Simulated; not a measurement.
# Cs2InAgCl6, PBE: a self-consistent calculation at fixed positions

Program: an electronic-structure code (development build), plane waves with its own PAW datasets. The cell is strained, with displaced atoms. It was generated, and needn't be a real material.

## Input

Lengths are in Å, energies in eV and positions fractional. Keys for the starting density, mixing and convergence are left out.

```yaml
crystal:
  lattice:
    - [0.062065, 5.269899, 5.180978]
    - [5.251298, 0.059669, 5.183374]
    - [5.223657, 5.244654, 0.08731]
  atoms:
    - { symbol: Cs, position: [0.229422, 0.261164, 0.257983] }
    - { symbol: Cs, position: [0.744706, 0.751186, 0.762429] }
    - { symbol: In, position: [0.992965, 0.983161, 0.01754] }
    - { symbol: Ag, position: [0.489372, 0.510138, 0.49064] }
    - { symbol: Cl, position: [0.725839, 0.28383, 0.238758] }
    - { symbol: Cl, position: [0.235646, 0.752406, 0.277655] }
    - { symbol: Cl, position: [0.240835, 0.762016, 0.728951] }
    - { symbol: Cl, position: [0.802593, 0.23302, 0.754818] }
    - { symbol: Cl, position: [0.231702, 0.218561, 0.764004] }
    - { symbol: Cl, position: [0.77683, 0.741513, 0.245992] }
kpoints:
  mp_grid: { grid: [3, 3, 3], shift: [0.5, 0.0, 0.5] }
magnetization:
  spin_polarized: false
scf:
  occupations: { method: gaussian, width: 0.0597 }
  lower_state_search: "off"
hamiltonian:
  pseudopotentials: { kind: paw }
  xc: pbe
basis:
  ecutwfc: 420
```

## Result

- Free energy: -31020.0288 eV per cell, -3102.0029 eV per atom (its zero depends on the PAW datasets)
- Energy extrapolated to zero smearing: -31020.0288 eV per cell
- Valence electrons: 92
- k-points at the start of the run: 14
- Spin: not polarised

Electrons near each atom are the smooth valence density's integral over a sphere (radii in Å: Cs 1.40, In 1.40, Ag 1.40, Cl 1.28). The spheres may overlap, only waves up to 11 Å⁻¹ are summed, and the values aren't ionic charges.

| Atom | Electrons |
|---|---|
| Cs 1 | 6.69 |
| Cs 2 | 6.69 |
| In 3 | 11.48 |
| Ag 4 | 18.00 |
| Cl 5 | 6.24 |
| Cl 6 | 6.26 |
| Cl 7 | 6.24 |
| Cl 8 | 6.27 |
| Cl 9 | 6.25 |
| Cl 10 | 6.28 |

Long-wave Fourier components of the smooth valence density, as its integral over the cell times exp(-iG·r), in electrons:

| h k l | d, Å | Re | Im |
|---|---|---|---|
| 1 1 1 | 6.074 | -4.23 | -0.71 |
| 0 1 0 | 5.982 | -5.67 | 2.44 |
| 1 0 0 | 5.978 | -1.75 | -1.04 |
| 0 0 1 | 5.938 | -6.40 | -2.10 |
| 1 0 1 | 5.227 | 25.9 | 5.31 |
| 0 1 1 | 5.206 | 25.8 | 2.02 |
| 1 1 0 | 5.137 | 26.0 | -1.27 |
| 1 1 2 | 3.700 | 22.7 | 1.73 |
| 2 1 1 | 3.694 | 23.3 | 6.75 |
| 1 2 1 | 3.689 | 22.7 | -1.38 |
| 1 -1 0 | 3.677 | 22.7 | 0.20 |
| 0 1 -1 | 3.634 | 21.8 | -4.54 |
| 1 0 -1 | 3.626 | 21.8 | 2.41 |
| 2 1 2 | 3.171 | -4.45 | -2.04 |

This state isn't known to be the ground state.
